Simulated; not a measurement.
# Y2Sb2Ni2, PBE: a self-consistent calculation at fixed positions

Program: an electronic-structure code (development build), plane waves with its own PAW datasets. The cell is strained, with displaced atoms. It was generated, and needn't be a real material.

## Input

Lengths are in Å, energies in eV and positions fractional. Keys for the starting density, mixing and convergence are left out.

```yaml
crystal:
  lattice:
    - [-3.219438, -0.003781, 3.223189]
    - [3.21481, 0.009778, 3.218562]
    - [0.013559, 6.41529, 0.005997]
  atoms:
    - { symbol: "Y", position: [0.968373, 0.945621, 0.483024] }
    - { symbol: "Y", position: [0.496087, 0.515037, 0.990796] }
    - { symbol: Sb, position: [0.99658, 0.988934, 0.997389] }
    - { symbol: Sb, position: [0.48132, 0.522631, 0.537434] }
    - { symbol: Ni, position: [0.955067, 0.506443, 0.201993] }
    - { symbol: Ni, position: [0.54739, 0.037473, 0.710473] }
kpoints:
  mp_grid: { grid: [4, 4, 3], shift: [0.5, 0.5, 0.5] }
magnetization:
  spin_polarized: false
scf:
  occupations: { method: fermi_dirac }
  lower_state_search: "off"
hamiltonian:
  pseudopotentials: { kind: paw }
  xc: pbe
basis:
  ecutwfc: 420
```

## Result

- Free energy: -32349.8824 eV per cell, -5391.6471 eV per atom (its zero depends on the PAW datasets)
- Energy extrapolated to zero smearing: -32349.8691 eV per cell
- Valence electrons: 88
- k-points at the start of the run: 24
- Spin: not polarised

Electrons near each atom are the smooth valence density's integral over a sphere (radii in Å: Y 1.40, Sb 1.40, Ni 1.38). The spheres may overlap, only waves up to 11 Å⁻¹ are summed, and the values aren't ionic charges.

| Atom | Electrons |
|---|---|
| Y 1 | 9.03 |
| Y 2 | 9.01 |
| Sb 3 | 13.25 |
| Sb 4 | 13.33 |
| Ni 5 | 17.75 |
| Ni 6 | 17.84 |

Long-wave Fourier components of the smooth valence density, as the integral over the cell of the density times exp(-iG·r), in electrons:

| h k l | d, Å | Re | Im |
|---|---|---|---|
| 0 0 1 | 6.415 | 1.26 | 3.08 |
| 1 0 0 | 4.556 | 0.01 | 9.32 |
| 0 1 0 | 4.549 | -0.77 | 2.70 |
| 0 1 1 | 3.718 | 3.65 | 23.8 |
| 1 0 -1 | 3.717 | 15.3 | 31.0 |
| 1 0 1 | 3.711 | 15.5 | -30.7 |
| 0 1 -1 | 3.703 | -4.04 | -26.3 |
| 1 1 0 | 3.221 | 3.45 | 6.96 |
| 1 -1 0 | 3.217 | 2.26 | -1.77 |
| 0 0 2 | 3.208 | 4.92 | -16.8 |
| 1 -1 -1 | 2.881 | 5.59 | -3.76 |
| 1 1 1 | 2.881 | -9.43 | -1.37 |
| 1 1 -1 | 2.876 | 9.20 | -7.82 |
| 1 -1 1 | 2.871 | -5.47 | -1.76 |

This state isn't known to be the ground state. Spin polarisation was switched off, and a magnetic state may lie much lower.
